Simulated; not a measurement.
# Ti2CuNiO2, LDA: a self-consistent calculation at fixed positions

Program: an electronic-structure code (development build), plane waves with its own PAW datasets. The cell is a known structure type with other elements put in, at an estimated volume. It was generated, and needn't be a real material.

## Input

Lengths are in Å, energies in eV and positions fractional. Keys for the starting density, mixing and convergence are left out.

```yaml
crystal:
  lattice:
    - [1.62509614, 2.81474595, 0.0]
    - [-1.62509614, 2.81474595, 0.0]
    - [-1.62509614, 0.93824602, 7.67705224]
  atoms:
    - { symbol: Ti, position: [0.7467, 0.5066, 0.2401] }
    - { symbol: Ti, position: [0.2533, 0.4934, 0.7599] }
    - { symbol: Cu, position: [0.5, 0.0, 0.5] }
    - { symbol: Ni, position: [0.0, 0.0, 0.0] }
    - { symbol: O, position: [0.436, 0.128, 0.308] }
    - { symbol: O, position: [0.564, 0.872, 0.692] }
kpoints:
  mp_grid: { grid: [6, 7, 3], shift: [0.5, 0.0, 0.5] }
magnetization:
  spin_polarized: false
scf:
  occupations: { method: fermi_dirac }
  lower_state_search: "off"
hamiltonian:
  pseudopotentials: { kind: paw }
  xc: lda
basis:
  ecutwfc: 420
```

## Result

- Free energy: -18338.4916 eV per cell, -3056.4153 eV per atom (its zero depends on the PAW datasets)
- Energy extrapolated to zero smearing: -18338.4193 eV per cell
- Valence electrons: 73
- k-points at the start of the run: 63
- Spin: not polarised

Electrons near each atom are the smooth valence density's integral over a sphere (radii in Å: Ti 1.40, Cu 1.40, Ni 1.38, O 0.95). The spheres may overlap, only waves up to 11 Å⁻¹ are summed, and the values aren't ionic charges.

| Atom | Electrons |
|---|---|
| Ti 1 | 11.61 |
| Ti 2 | 11.61 |
| Cu 3 | 22.19 |
| Ni 4 | 17.62 |
| O 5 | 6.22 |
| O 6 | 6.22 |

Long-wave Fourier components of the smooth valence density, as its integral over the cell times exp(-iG·r), in electrons:

| h k l | d, Å | Re | Im |
|---|---|---|---|
| 0 0 1 | 7.677 | -3.56 | 0.00 |
| 0 0 2 | 3.838 | 6.63 | 0.00 |
| 0 1 1 | 2.794 | -8.91 | 0.00 |
| 1 0 0 | 2.794 | -8.91 | 0.00 |
| 1 1 0 | 2.794 | -8.91 | 0.00 |
| 0 1 0 | 2.734 | 19.1 | 0.00 |
| 1 0 -1 | 2.734 | 19.1 | 0.00 |
| 1 1 1 | 2.734 | 19.1 | 0.00 |
| 0 0 3 | 2.559 | 3.61 | 0.00 |
| 0 1 2 | 2.529 | 37.9 | 0.00 |
| 1 0 1 | 2.529 | 37.9 | 0.00 |
| 1 1 -1 | 2.529 | 37.9 | 0.00 |
| 0 1 -1 | 2.402 | 1.14 | 0.00 |
| 1 0 -2 | 2.402 | 1.14 | 0.00 |

This state isn't known to be the ground state.
